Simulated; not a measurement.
# Rb4P6, PBE: a self-consistent calculation at fixed positions

Program: an electronic-structure code (development build), plane waves with its own PAW datasets. The cell is a slab in vacuum. It was generated, and needn't be a real material.

## Input

Lengths are in Å, energies in eV and positions fractional. Keys for the starting density, mixing and convergence are left out.

```yaml
crystal:
  lattice:
    - [6.728155, 0.0, 0.0]
    - [3.638632, 8.172895, 0.0]
    - [0.0, 0.0, 20.85245213]
  atoms:
    - { symbol: Rb, position: [0.201587, 0.583177, 0.42439869] }
    - { symbol: Rb, position: [0.630262, 0.733571, 0.57097692] }
    - { symbol: P, position: [0.035966, 0.328256, 0.53572386] }
    - { symbol: P, position: [0.141645, 0.07325, 0.57890445] }
    - { symbol: P, position: [0.807267, 0.970201, 0.46329598] }
    - { symbol: P, position: [0.688202, 0.19691, 0.42581992] }
    - { symbol: P, position: [0.807266, 0.398116, 0.45475291] }
    - { symbol: P, position: [0.04589, 0.909463, 0.54353573] }
    - { symbol: Rb, position: [0.275183, 0.064088, 0.41239043] }
    - { symbol: Rb, position: [0.584773, 0.234387, 0.58760957] }
kpoints:
  mp_grid: { grid: [3, 3, 1], shift: [0.5, 0.5, 0.0] }
magnetization:
  spin_polarized: false
scf:
  occupations: { method: fermi_dirac }
hamiltonian:
  pseudopotentials: { kind: paw }
  xc: pbe
basis:
  ecutwfc: 420
efield:
  axis: 3
  dipole_correction: true
```

## Result

- Free energy: -17606.3857 eV per cell, -1760.6386 eV per atom (its zero depends on the PAW datasets)
- Energy extrapolated to zero smearing: -17606.3804 eV per cell
- Valence electrons: 66
- k-points at the start of the run: 5
- Spin: not polarised

Electrons near each atom are the smooth valence density's integral over a sphere (radii in Å: Rb 1.40, P 1.39). The spheres may overlap, only waves up to 11 Å⁻¹ are summed, and the values aren't ionic charges.

| Atom | Electrons |
|---|---|
| Rb 1 | 7.44 |
| Rb 2 | 7.45 |
| P 3 | 4.55 |
| P 4 | 4.81 |
| P 5 | 4.82 |
| P 6 | 4.72 |
| P 7 | 4.50 |
| P 8 | 4.87 |
| Rb 9 | 7.46 |
| Rb 10 | 7.46 |

Long-wave Fourier components of the smooth valence density, as its integral over the cell times exp(-iG·r), in electrons:

| h k l | d, Å | Re | Im |
|---|---|---|---|
| 0 0 1 | 20.852 | -58.6 | -0.18 |
| 0 0 2 | 10.426 | 39.3 | 0.27 |
| 0 1 0 | 8.173 | 8.35 | -8.92 |
| 0 1 1 | 7.609 | -7.58 | 8.71 |
| 0 1 -1 | 7.609 | -6.65 | 6.26 |
| 0 0 3 | 6.951 | -15.1 | -0.23 |
| 0 1 2 | 6.432 | 4.99 | -6.11 |
| 0 1 -2 | 6.432 | 2.98 | -1.69 |
| 1 1 0 | 6.293 | 2.99 | -1.09 |
| 1 0 0 | 6.146 | 1.79 | 1.16 |
| 1 1 1 | 6.025 | -0.39 | 0.90 |
| 1 1 -1 | 6.025 | -5.01 | 1.22 |
| 1 0 1 | 5.896 | -7.40 | -4.00 |
| 1 0 -1 | 5.896 | 2.60 | 0.86 |

This state isn't known to be the ground state.
